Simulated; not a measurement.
# CoO, revPBE with spin-orbit coupling: a self-consistent calculation at fixed positions

Program: an electronic-structure code (development build), plane waves with its own PAW datasets. The cell is a known structure type with other elements put in, at an estimated volume. It was generated, and needn't be a real material.

## Input

Lengths are in Å, energies in eV and positions fractional. Keys for the starting density, mixing and convergence are left out.

```yaml
crystal:
  lattice:
    - [0.0, 2.09291, 2.09291]
    - [2.09291, 0.0, 2.09291]
    - [2.09291, 2.09291, 0.0]
  atoms:
    - { symbol: Co, position: [0.0, 0.0, 0.0], spin: 3, spin_axis: [0.0, 0.70711, 0.70711] }
    - { symbol: O, position: [0.5, 0.5, 0.5] }
kpoints:
  mp_grid: { grid: [7, 7, 7], shift: [0.0, 0.0, 0.0] }
magnetization:
  noncollinear: true
  spin_orbit: true
scf:
  occupations: { method: cold, width: 0.0949 }
hamiltonian:
  pseudopotentials: { kind: paw_fr }
  xc: revpbe
basis:
  ecutwfc: 420
```

## Result

- Free energy: -5697.0800 eV per cell, -2848.5400 eV per atom (its zero depends on the PAW datasets)
- Energy extrapolated to zero smearing: -5697.0782 eV per cell
- Valence electrons: 23
- k-points at the start of the run: 64
- Spin: spinor wavefunctions
- Total spin moment of the cell: about (0.0, 1.9, 1.9) μB

Electrons near each atom are the smooth valence density's integral over a sphere (radii in Å: Co 1.39, O 0.95). The spheres may overlap, only waves up to 11 Å⁻¹ are summed, and the values aren't ionic charges. The spin moments are the program's own, under a smooth weight round each atom that overlaps its neighbours', so an atom can show some of a neighbour's spin and they needn't add up to the total.

| Atom | Electrons | Spin moment (x, y, z), μB |
|---|---|---|
| Co 1 | 16.69 | 0.00, 1.64, 1.64 |
| O 2 | 5.71 | 0.00, 0.39, 0.39 |

Long-wave Fourier components of the smooth valence density, as its integral over the cell times exp(-iG·r), in electrons:

| h k l | d, Å | Re | Im |
|---|---|---|---|
| 0 0 1 | 2.417 | 7.31 | 0.00 |
| 0 1 0 | 2.417 | 7.31 | 0.00 |
| 1 0 0 | 2.417 | 7.31 | 0.00 |
| 1 1 1 | 2.417 | 7.31 | 0.00 |
| 0 1 1 | 2.093 | 13.1 | 0.00 |
| 1 0 1 | 2.093 | 13.2 | 0.00 |
| 1 1 0 | 2.093 | 13.2 | 0.00 |
| 0 1 -1 | 1.480 | 8.77 | 0.00 |
| 1 0 -1 | 1.480 | 8.77 | 0.00 |
| 1 1 2 | 1.480 | 8.77 | 0.00 |
| 1 2 1 | 1.480 | 8.77 | 0.00 |
| 1 -1 0 | 1.480 | 8.77 | 0.00 |
| 2 1 1 | 1.480 | 8.77 | 0.00 |
| 0 1 2 | 1.262 | 4.42 | 0.00 |

This state isn't known to be the ground state.
